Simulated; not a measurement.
# Tm2Pt4, r2SCAN +U: a self-consistent calculation at fixed positions

Program: an electronic-structure code (development build), plane waves with its own PAW datasets. The cell matches entry 2310232 of the Crystallography Open Database, at 1.006 times its volume per atom.

## Input

Lengths are in Å, energies in eV and positions fractional. Keys for the starting density, mixing and convergence are left out.

```yaml
crystal:
  lattice:
    - [0.0, 3.78489198, 3.78489198]
    - [3.78489198, 0.0, 3.78489198]
    - [3.78489198, 3.78489198, 0.0]
  atoms:
    - { symbol: Tm, position: [0.0, 0.0, 0.0] }
    - { symbol: Tm, position: [0.25, 0.25, 0.25] }
    - { symbol: Pt, position: [0.625, 0.625, 0.625] }
    - { symbol: Pt, position: [0.125, 0.625, 0.625] }
    - { symbol: Pt, position: [0.625, 0.625, 0.125] }
    - { symbol: Pt, position: [0.625, 0.125, 0.625] }
kpoints:
  mp_grid: { grid: [4, 4, 4], shift: [0.0, 0.0, 0.0] }
magnetization:
  spin_polarized: true
scf:
  occupations: { method: gaussian, width: 0.0199 }
hamiltonian:
  pseudopotentials: { kind: paw }
  xc: r2scan
  hubbard:
    projectors: all-electron-ortho-atomic
    sites: [{ species: Tm, l: f, u_eff: 4.64 }]
basis:
  ecutwfc: 500
```

## Result

- Free energy: -75998.9067 eV per cell, -12666.4844 eV per atom (its zero depends on the PAW datasets)
- Energy extrapolated to zero smearing: -75998.9064 eV per cell
- Valence electrons: 118
- k-points at the start of the run: 36 (the crystal's symmetry wasn't imposed)
- Spin: collinear
- Total spin moment of the cell: about 4.0 μB

Electrons near each atom are the smooth valence density's integral over a sphere (radii in Å: Tm 1.40, Pt 1.40). The spheres may overlap, only waves up to 11 Å⁻¹ are summed, and the values aren't ionic charges. The spin moments are the program's own, from other spheres that don't overlap.

| Atom | Electrons | Spin moment, μB |
|---|---|---|
| Tm 1 | 20.69 | 1.99 |
| Tm 2 | 20.69 | 1.99 |
| Pt 3 | 17.30 | -0.01 |
| Pt 4 | 17.30 | -0.01 |
| Pt 5 | 17.30 | -0.01 |
| Pt 6 | 17.30 | -0.01 |

Long-wave Fourier components of the smooth valence density, as its integral over the cell times exp(-iG·r), in electrons:

| h k l | d, Å | Re | Im |
|---|---|---|---|
| 1 1 1 | 4.370 | -1.35 | -1.35 |
| 0 0 1 | 4.370 | -1.35 | 1.35 |
| 0 1 0 | 4.370 | -1.35 | 1.35 |
| 1 0 0 | 4.370 | -1.35 | 1.35 |
| 1 2 1 | 2.676 | 28.8 | 0.00 |
| 2 1 1 | 2.676 | 28.8 | 0.00 |
| 0 1 -1 | 2.676 | 28.8 | 0.00 |
| 1 0 -1 | 2.676 | 28.8 | 0.00 |
| 1 1 2 | 2.676 | 28.8 | 0.00 |
| 1 -1 0 | 2.676 | 28.8 | 0.00 |
| 0 2 1 | 2.282 | 24.1 | 24.1 |
| 1 2 2 | 2.282 | 24.1 | -24.1 |
| 2 0 1 | 2.282 | 24.1 | 24.1 |
| 2 1 2 | 2.282 | 24.1 | -24.1 |

This state isn't known to be the ground state. An open f shell has many self-consistent states, and a run often ends in a higher one.
